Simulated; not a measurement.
# Cd2V4O8, PBE: a self-consistent calculation at fixed positions

Program: an electronic-structure code (development build), plane waves with its own PAW datasets. The cell is disordered. It was generated, and needn't be a real material.

## Input

Lengths are in Å, energies in eV and positions fractional. Keys for the starting density, mixing and convergence are left out.

```yaml
crystal:
  lattice:
    - [5.690454, -0.451595, -0.080416]
    - [1.245729, 4.872121, 0.618229]
    - [-0.124621, 0.358271, 6.53686]
  atoms:
    - { symbol: Cd, position: [0.574859, 0.186153, 0.533776] }
    - { symbol: Cd, position: [0.167832, 0.472278, 0.841445] }
    - { symbol: V, position: [0.65658, 0.638259, 0.759049] }
    - { symbol: V, position: [0.078751, 0.401058, 0.422044] }
    - { symbol: V, position: [0.606161, 0.101314, 0.981272] }
    - { symbol: V, position: [0.449828, 0.598983, 0.170517] }
    - { symbol: O, position: [0.937002, 0.742609, 0.033135] }
    - { symbol: O, position: [0.867492, 0.397892, 0.080742] }
    - { symbol: O, position: [0.08372, 0.053403, 0.991304] }
    - { symbol: O, position: [0.306583, 0.010702, 0.328422] }
    - { symbol: O, position: [0.9064, 0.218568, 0.731366] }
    - { symbol: O, position: [0.931025, 0.872552, 0.575834] }
    - { symbol: O, position: [0.943009, 0.03493, 0.307111] }
    - { symbol: O, position: [0.78693, 0.772098, 0.266331] }
kpoints:
  mp_grid: { grid: [3, 4, 3], shift: [0.5, 0.5, 0.5] }
magnetization:
  spin_polarized: false
scf:
  occupations: { method: fermi_dirac }
  lower_state_search: "off"
hamiltonian:
  pseudopotentials: { kind: paw }
  xc: pbe
basis:
  ecutwfc: 420
```

## Result

- Free energy: -32669.4938 eV per cell, -2333.5353 eV per atom (its zero depends on the PAW datasets)
- Energy extrapolated to zero smearing: -32669.1787 eV per cell
- Valence electrons: 140
- k-points at the start of the run: 18
- Spin: not polarised

Electrons near each atom are the smooth valence density's integral over a sphere (radii in Å: Cd 1.40, V 1.40, O 0.95). The spheres may overlap, only waves up to 11 Å⁻¹ are summed, and the values aren't ionic charges.

| Atom | Electrons |
|---|---|
| Cd 1 | 18.82 |
| Cd 2 | 18.83 |
| V 3 | 11.73 |
| V 4 | 11.61 |
| V 5 | 11.71 |
| V 6 | 11.67 |
| O 7 | 5.40 |
| O 8 | 5.44 |
| O 9 | 5.33 |
| O 10 | 5.36 |
| O 11 | 5.46 |
| O 12 | 5.40 |
| O 13 | 5.33 |
| O 14 | 5.44 |

Long-wave Fourier components of the smooth valence density, as its integral over the cell times exp(-iG·r), in electrons:

| h k l | d, Å | Re | Im |
|---|---|---|---|
| 0 0 1 | 6.438 | 4.75 | 5.20 |
| 1 0 0 | 5.616 | 4.68 | 10.8 |
| 0 1 0 | 4.915 | -9.08 | -14.0 |
| 1 0 -1 | 4.381 | 7.18 | -5.16 |
| 0 1 1 | 4.294 | -2.92 | 2.02 |
| 1 0 1 | 4.097 | 1.22 | -2.40 |
| 1 1 0 | 4.071 | -10.4 | 18.5 |
| 0 1 -1 | 3.608 | -16.9 | 23.1 |
| 1 1 1 | 3.606 | -7.39 | -13.3 |
| 1 -1 0 | 3.412 | -3.17 | 12.8 |
| 1 1 -1 | 3.297 | 11.3 | 1.11 |
| 1 -1 -1 | 3.245 | 8.15 | 15.3 |
| 0 0 2 | 3.219 | 5.81 | 7.88 |
| 0 1 2 | 2.945 | 24.7 | -28.3 |

This state isn't known to be the ground state.
